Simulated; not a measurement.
# Ca3NP, PBE: a self-consistent calculation at fixed positions

Program: an electronic-structure code (development build), plane waves with its own PAW datasets. The cell is strained, with displaced atoms. It was generated, and needn't be a real material.

## Input

Lengths are in Å, energies in eV and positions fractional. Keys for the starting density, mixing and convergence are left out.

```yaml
crystal:
  lattice:
    - [4.571082, 0.02517, -0.138167]
    - [0.02517, 4.673804, 0.056899]
    - [-0.138167, 0.056899, 4.618497]
  atoms:
    - { symbol: Ca, position: [0.012718, 0.488699, 0.50221] }
    - { symbol: Ca, position: [0.483083, 0.998146, 0.492434] }
    - { symbol: Ca, position: [0.501496, 0.48984, 0.010307] }
    - { symbol: "N", position: [0.50178, 0.526814, 0.508464] }
    - { symbol: P, position: [0.996659, 0.995166, 0.979956] }
kpoints:
  mp_grid: { grid: [4, 4, 4], shift: [0.5, 0.5, 0.5] }
magnetization:
  spin_polarized: false
scf:
  occupations: { method: fermi_dirac, width: 0.1165 }
  lower_state_search: "off"
hamiltonian:
  pseudopotentials: { kind: paw }
  xc: pbe
basis:
  ecutwfc: 420
```

## Result

- Free energy: -6595.1160 eV per cell, -1319.0232 eV per atom (its zero depends on the PAW datasets)
- Energy extrapolated to zero smearing: -6595.1158 eV per cell
- Valence electrons: 40
- k-points at the start of the run: 32
- Spin: not polarised

Electrons near each atom are the smooth valence density's integral over a sphere (radii in Å: Ca 1.40, N 1.02, P 1.39). The spheres may overlap, only waves up to 11 Å⁻¹ are summed, and the values aren't ionic charges.

| Atom | Electrons |
|---|---|
| Ca 1 | 8.69 |
| Ca 2 | 8.67 |
| Ca 3 | 8.66 |
| N 4 | 4.90 |
| P 5 | 4.35 |

Long-wave Fourier components of the smooth valence density, as its integral over the cell times exp(-iG·r), in electrons:

| h k l | d, Å | Re | Im |
|---|---|---|---|
| 0 1 0 | 4.673 | -8.52 | -0.04 |
| 0 0 1 | 4.611 | -8.64 | -0.04 |
| 1 0 0 | 4.565 | -8.58 | -1.19 |
| 1 0 -1 | 3.346 | 0.15 | 0.35 |
| 0 1 1 | 3.324 | 0.01 | -0.52 |
| 1 1 0 | 3.285 | 0.05 | -0.92 |
| 1 -1 0 | 3.246 | 0.06 | 0.49 |
| 0 1 -1 | 3.242 | 0.02 | -0.70 |
| 1 0 1 | 3.150 | -0.14 | 1.93 |
| 1 -1 -1 | 2.733 | 13.7 | -1.38 |
| 1 1 -1 | 2.709 | 13.6 | 1.30 |
| 1 1 1 | 2.643 | 13.2 | 1.60 |
| 1 -1 1 | 2.582 | 12.7 | -0.98 |
| 0 2 0 | 2.336 | 16.4 | 0.41 |

This state isn't known to be the ground state.
